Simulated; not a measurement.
# Au2Rb2Te2, a composed functional: a self-consistent calculation at fixed positions

Program: an electronic-structure code (development build), plane waves with its own PAW datasets. The cell is a known structure type with other elements put in, at an estimated volume. It was generated, and needn't be a real material.

## Input

Lengths are in Å, energies in eV and positions fractional. Keys for the starting density, mixing and convergence are left out.

```yaml
crystal:
  lattice:
    - [3.513442, 4.316426, 0.0]
    - [3.513442, -4.316426, 0.0]
    - [0.0, 0.0, -6.987512]
  atoms:
    - { symbol: Au, position: [0.0, 0.0, 0.0] }
    - { symbol: Au, position: [0.0, 0.0, 0.5] }
    - { symbol: Rb, position: [0.369, 0.631, 0.75] }
    - { symbol: Rb, position: [0.631, 0.369, 0.25] }
    - { symbol: Te, position: [0.7933, 0.2067, 0.75] }
    - { symbol: Te, position: [0.2067, 0.7933, 0.25] }
kpoints:
  mp_grid: { grid: [2, 2, 2], shift: [0, 0, 0] }
magnetization:
  spin_polarized: false
scf:
  occupations: { method: fermi_dirac, width: 0.042 }
hamiltonian:
  pseudopotentials: { kind: paw }
  xc: { preset: r2scan0, exx: 0.159 }
basis:
  ecutwfc: 500
```

## Result

The hybrid ran on the mesh above. Its free energy and density were then corrected to a 4×4×3 mesh, by adding the change that an r2SCAN run showed between the two meshes.

- Free energy: -46873.0475 eV per cell, -7812.1746 eV per atom (its zero depends on the PAW datasets)
- Valence electrons: 88
- k-points at the start of the run: 6
- Spin: not polarised

Electrons near each atom are the smooth valence density's integral over a sphere (radii in Å: Au 1.40, Rb 1.40, Te 1.40). The spheres may overlap, only waves up to 11 Å⁻¹ are summed, and the values aren't ionic charges.

| Atom | Electrons |
|---|---|
| Au 1 | 18.01 |
| Au 2 | 18.01 |
| Rb 3 | 7.47 |
| Rb 4 | 7.47 |
| Te 5 | 14.34 |
| Te 6 | 14.34 |

Long-wave Fourier components of the smooth valence density, as the integral over the cell of the density times exp(-iG·r), in electrons:

| h k l | d, Å | Re | Im |
|---|---|---|---|
| 0 1 0 | 5.450 | 30.6 | 0.00 |
| 1 0 0 | 5.450 | 30.6 | 0.00 |
| 1 -1 0 | 4.316 | 8.01 | 0.00 |
| 0 1 1 | 4.297 | 14.7 | 0.00 |
| 0 1 -1 | 4.297 | -14.7 | 0.00 |
| 1 0 1 | 4.297 | -14.7 | 0.00 |
| 1 0 -1 | 4.297 | 14.7 | 0.00 |
| 1 -1 1 | 3.672 | -21.7 | 0.00 |
| 1 -1 -1 | 3.672 | 21.7 | 0.00 |
| 1 1 0 | 3.513 | 57.4 | 0.00 |
| 0 0 2 | 3.494 | -4.86 | 0.00 |
| 0 1 2 | 2.941 | 23.8 | 0.00 |
| 0 1 -2 | 2.941 | 23.8 | 0.00 |
| 1 0 2 | 2.941 | 23.8 | 0.00 |

This state isn't known to be the ground state.
